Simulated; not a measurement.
# Zn2P2Ca, PBEsol: a self-consistent calculation at fixed positions

Program: an electronic-structure code (development build), plane waves with its own PAW datasets. The cell is strained, with displaced atoms. It was generated, and needn't be a real material.

## Input

Lengths are in Å, energies in eV and positions fractional. Keys for the starting density, mixing and convergence are left out.

```yaml
crystal:
  lattice:
    - [2.070667, 3.57804, -0.14017]
    - [-2.141088, 3.618698, -0.197768]
    - [0.09751, -0.330303, 6.94598]
  atoms:
    - { symbol: Zn, position: [0.314713, 0.370425, 0.666387] }
    - { symbol: Zn, position: [0.574905, 0.663692, 0.396069] }
    - { symbol: P, position: [0.318729, 0.344389, 0.266181] }
    - { symbol: P, position: [0.683253, 0.679998, 0.784287] }
    - { symbol: Ca, position: [0.998559, 0.99826, 0.009455] }
kpoints:
  mp_grid: { grid: [5, 5, 3], shift: [0.5, 0.0, 0.5] }
magnetization:
  spin_polarized: false
scf:
  occupations: { method: fermi_dirac, width: 0.0116 }
  lower_state_search: "off"
hamiltonian:
  pseudopotentials: { kind: paw }
  xc: pbesol
basis:
  ecutwfc: 420
```

## Result

- Free energy: -9838.1359 eV per cell, -1967.6272 eV per atom (its zero depends on the PAW datasets)
- Energy extrapolated to zero smearing: -9838.1359 eV per cell
- Valence electrons: 44
- k-points at the start of the run: 38
- Spin: not polarised

Electrons near each atom are the smooth valence density's integral over a sphere (radii in Å: Zn 1.40, P 1.39, Ca 1.40). The spheres may overlap, only waves up to 11 Å⁻¹ are summed, and the values aren't ionic charges.

| Atom | Electrons |
|---|---|
| Zn 1 | 11.17 |
| Zn 2 | 11.25 |
| P 3 | 4.51 |
| P 4 | 4.52 |
| Ca 5 | 8.49 |

Long-wave Fourier components of the smooth valence density, as its integral over the cell times exp(-iG·r), in electrons:

| h k l | d, Å | Re | Im |
|---|---|---|---|
| 0 0 1 | 6.921 | -5.20 | 2.21 |
| 0 1 0 | 3.659 | -7.17 | 1.47 |
| 1 0 0 | 3.603 | -7.47 | -4.16 |
| 1 1 0 | 3.586 | 0.46 | -0.30 |
| 0 0 2 | 3.461 | -0.40 | 1.63 |
| 0 1 -1 | 3.334 | 6.30 | 0.43 |
| 1 1 -1 | 3.313 | 15.9 | 6.55 |
| 1 0 -1 | 3.229 | 8.13 | 0.11 |
| 1 0 1 | 3.164 | 19.2 | 2.92 |
| 0 1 1 | 3.144 | 18.7 | -4.56 |
| 1 1 1 | 3.068 | -2.28 | -1.42 |
| 1 1 -2 | 2.616 | -5.83 | -7.83 |
| 0 1 -2 | 2.608 | 19.2 | 4.75 |
| 1 0 -2 | 2.527 | 14.9 | 9.25 |

This state isn't known to be the ground state.
